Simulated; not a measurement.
# VN, B3LYP: a self-consistent calculation at fixed positions

Program: an electronic-structure code (development build), plane waves with its own PAW datasets. The cell is strained, with displaced atoms. It was generated, and needn't be a real material.

## Input

Lengths are in Å, energies in eV and positions fractional. Keys for the starting density, mixing and convergence are left out.

```yaml
crystal:
  lattice:
    - [-0.029154, 2.013917, 2.001558]
    - [1.978111, -0.030681, 2.003085]
    - [2.029682, 2.067015, -0.082252]
  atoms:
    - { symbol: V, position: [0.512614, 0.459501, 0.522358], spin: 2.0 }
    - { symbol: "N", position: [0.02541, 0.980194, 0.992623] }
kpoints:
  mp_grid: { grid: [8, 8, 7], shift: [0, 0, 0] }
magnetization:
  spin_polarized: true
scf:
  occupations: { method: cold, width: 0.0231 }
hamiltonian:
  pseudopotentials: { kind: paw }
  xc: b3lyp
basis:
  ecutwfc: 420
```

## Result

- Free energy: -3304.6051 eV per cell, -1652.3026 eV per atom (its zero depends on the PAW datasets)
- Energy extrapolated to zero smearing: -3304.6051 eV per cell
- Valence electrons: 18
- k-points at the start of the run: 226
- Spin: collinear
- Total spin moment of the cell: about 1.2 μB

Electrons near each atom are the smooth valence density's integral over a sphere (radii in Å: V 1.40, N 1.02). The spheres may overlap, only waves up to 11 Å⁻¹ are summed, and the values aren't ionic charges. The spin moments are the program's own, from other spheres that don't overlap.

| Atom | Electrons | Spin moment, μB |
|---|---|---|
| V 1 | 13.22 | 0.94 |
| N 2 | 5.21 | 0.01 |

Long-wave Fourier components of the smooth valence density, as its integral over the cell times exp(-iG·r), in electrons:

| h k l | d, Å | Re | Im |
|---|---|---|---|
| 0 0 1 | 2.426 | -4.11 | 1.13 |
| 0 1 0 | 2.345 | -3.86 | -1.38 |
| 1 0 0 | 2.345 | -4.08 | 0.10 |
| 1 1 1 | 2.300 | -4.00 | -0.20 |
| 1 0 1 | 2.054 | 7.94 | -1.53 |
| 1 1 0 | 2.041 | 7.91 | 0.93 |
| 0 1 1 | 2.017 | 7.94 | 1.03 |
| 0 1 -1 | 1.478 | 4.36 | 1.45 |
| 1 0 -1 | 1.464 | 4.54 | 0.00 |
| 1 1 2 | 1.446 | 4.42 | -0.30 |
| 1 -1 0 | 1.432 | 4.11 | -1.38 |
| 2 1 1 | 1.419 | 4.20 | -0.29 |
| 1 2 1 | 1.407 | 4.00 | 1.04 |
| 1 1 -1 | 1.259 | -1.85 | -0.82 |

This state isn't known to be the ground state. A hybrid can settle in a wrong state on a partly filled d or f shell, so these values are doubtful.
